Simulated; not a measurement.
# Sn3Rh3La3, PBE: a self-consistent calculation at fixed positions

Program: an electronic-structure code (development build), plane waves with its own PAW datasets. The cell is a known structure type with other elements put in, then strained and with its atoms displaced. It was generated, and needn't be a real material.

## Input

Lengths are in Å, energies in eV and positions fractional. Keys for the starting density, mixing and convergence are left out.

```yaml
crystal:
  lattice:
    - [3.880312, 6.740019, -0.040206]
    - [-3.890117, 6.74568, 0.007095]
    - [-0.023158, -0.009359, 3.815881]
  atoms:
    - { symbol: Sn, position: [0.743736, 0.265044, 0.512177] }
    - { symbol: Sn, position: [0.274668, 0.991178, 0.494152] }
    - { symbol: Sn, position: [0.994564, 0.741292, 0.507159] }
    - { symbol: Rh, position: [0.334752, 0.330742, 0.519954] }
    - { symbol: Rh, position: [0.663653, 0.672375, 0.492923] }
    - { symbol: La, position: [0.414237, 0.587254, 0.998132] }
    - { symbol: La, position: [0.589364, 0.009047, 0.015002] }
    - { symbol: La, position: [0.985673, 0.411459, 0.014471] }
    - { symbol: Rh, position: [0.001344, 0.993027, 0.004573] }
kpoints:
  mp_grid: { grid: [3, 3, 5], shift: [0.0, 0.0, 0.5] }
magnetization:
  spin_polarized: false
scf:
  occupations: { method: gaussian, width: 0.2663 }
  lower_state_search: "off"
hamiltonian:
  pseudopotentials: { kind: paw }
  xc: pbe
basis:
  ecutwfc: 420
```

## Result

- Free energy: -56038.8274 eV per cell, -6226.5364 eV per atom (its zero depends on the PAW datasets)
- Energy extrapolated to zero smearing: -56038.7304 eV per cell
- Valence electrons: 126
- k-points at the start of the run: 23
- Spin: not polarised

Electrons near each atom are the smooth valence density's integral over a sphere (radii in Å: Sn 1.40, Rh 1.40, La 1.40). The spheres may overlap, only waves up to 11 Å⁻¹ are summed, and the values aren't ionic charges.

| Atom | Electrons |
|---|---|
| Sn 1 | 12.40 |
| Sn 2 | 12.38 |
| Sn 3 | 12.38 |
| Rh 4 | 16.28 |
| Rh 5 | 16.34 |
| La 6 | 8.35 |
| La 7 | 8.36 |
| La 8 | 8.34 |
| Rh 9 | 16.29 |

Long-wave Fourier components of the smooth valence density, as its integral over the cell times exp(-iG·r), in electrons:

| h k l | d, Å | Re | Im |
|---|---|---|---|
| 1 1 0 | 6.743 | 4.26 | -0.31 |
| 0 1 0 | 6.737 | 4.97 | 0.98 |
| 1 0 0 | 6.728 | 3.32 | 1.30 |
| 1 2 0 | 3.893 | 19.4 | -8.28 |
| 2 1 0 | 3.888 | 20.8 | 10.3 |
| 1 -1 0 | 3.885 | 18.9 | -10.6 |
| 0 0 1 | 3.816 | -24.9 | 0.50 |
| 2 2 0 | 3.371 | -0.51 | 0.13 |
| 0 2 0 | 3.368 | -0.78 | 2.46 |
| 2 0 0 | 3.364 | 1.15 | 3.10 |
| 1 0 -1 | 3.338 | 12.1 | 0.49 |
| 0 1 1 | 3.332 | 13.7 | -1.82 |
| 1 1 -1 | 3.328 | 15.9 | 0.13 |
| 1 1 1 | 3.314 | 11.1 | 1.39 |

This state isn't known to be the ground state.
